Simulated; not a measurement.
# N3HSr4, PBE: a self-consistent calculation at fixed positions

Program: an electronic-structure code (development build), plane waves with its own PAW datasets. The cell is a crystal's, with a point defect. It was generated, and needn't be a real material.

## Input

Lengths are in Å, energies in eV and positions fractional. Keys for the starting density, mixing and convergence are left out.

```yaml
crystal:
  lattice:
    - [-0.001522, 3.856404, -0.000769]
    - [6.8111, -1.930891, 0.000292]
    - [0.559066, 0.001133, -6.783362]
  atoms:
    - { symbol: "N", position: [0.018013, 0.048024, 0.913378] }
    - { symbol: H, position: [0.978795, 0.958292, 0.085444] }
    - { symbol: Sr, position: [0.348884, 0.705548, 0.913325] }
    - { symbol: Sr, position: [0.651705, 0.291068, 0.088214] }
    - { symbol: "N", position: [0.247846, 0.48926, 0.250634] }
    - { symbol: "N", position: [0.774176, 0.508955, 0.746081] }
    - { symbol: Sr, position: [0.162742, 0.302984, 0.605362] }
    - { symbol: Sr, position: [0.847398, 0.689229, 0.390002] }
kpoints:
  mp_grid: { grid: [5, 3, 3], shift: [0.0, 0.5, 0.5] }
magnetization:
  spin_polarized: false
scf:
  occupations: { method: gaussian, width: 0.0179 }
  lower_state_search: "off"
hamiltonian:
  pseudopotentials: { kind: paw }
  xc: pbe
basis:
  ecutwfc: 420
```

## Result

- Free energy: -15347.9881 eV per cell, -1918.4985 eV per atom (its zero depends on the PAW datasets)
- Energy extrapolated to zero smearing: -15347.9877 eV per cell
- Valence electrons: 56
- k-points at the start of the run: 23
- Spin: not polarised

Electrons near each atom are the smooth valence density's integral over a sphere (radii in Å: N 1.02, H 0.66, Sr 1.40). The spheres may overlap, only waves up to 11 Å⁻¹ are summed, and the values aren't ionic charges.

| Atom | Electrons |
|---|---|
| N 1 | 4.61 |
| H 2 | 0.68 |
| Sr 3 | 8.09 |
| Sr 4 | 8.10 |
| N 5 | 4.67 |
| N 6 | 4.65 |
| Sr 7 | 8.13 |
| Sr 8 | 8.14 |

Long-wave Fourier components of the smooth valence density, as its integral over the cell times exp(-iG·r), in electrons:

| h k l | d, Å | Re | Im |
|---|---|---|---|
| 0 1 0 | 6.787 | -14.6 | -1.50 |
| 0 0 1 | 6.783 | 6.14 | 1.94 |
| 0 1 1 | 5.008 | 6.80 | 1.37 |
| 0 1 -1 | 4.612 | 3.95 | -2.95 |
| 1 -1 0 | 3.710 | 4.07 | 0.40 |
| 1 0 0 | 3.709 | 5.06 | -0.62 |
| 0 2 0 | 3.394 | -5.73 | -2.36 |
| 0 0 2 | 3.392 | 1.29 | 2.73 |
| 1 -1 -1 | 3.286 | -4.64 | -0.40 |
| 1 0 1 | 3.286 | -3.55 | 1.76 |
| 1 -1 1 | 3.225 | -8.57 | 2.16 |
| 1 0 -1 | 3.223 | -8.06 | -2.03 |
| 0 2 1 | 3.140 | 2.21 | -0.15 |
| 0 1 2 | 3.139 | -9.08 | 1.75 |

This state isn't known to be the ground state.
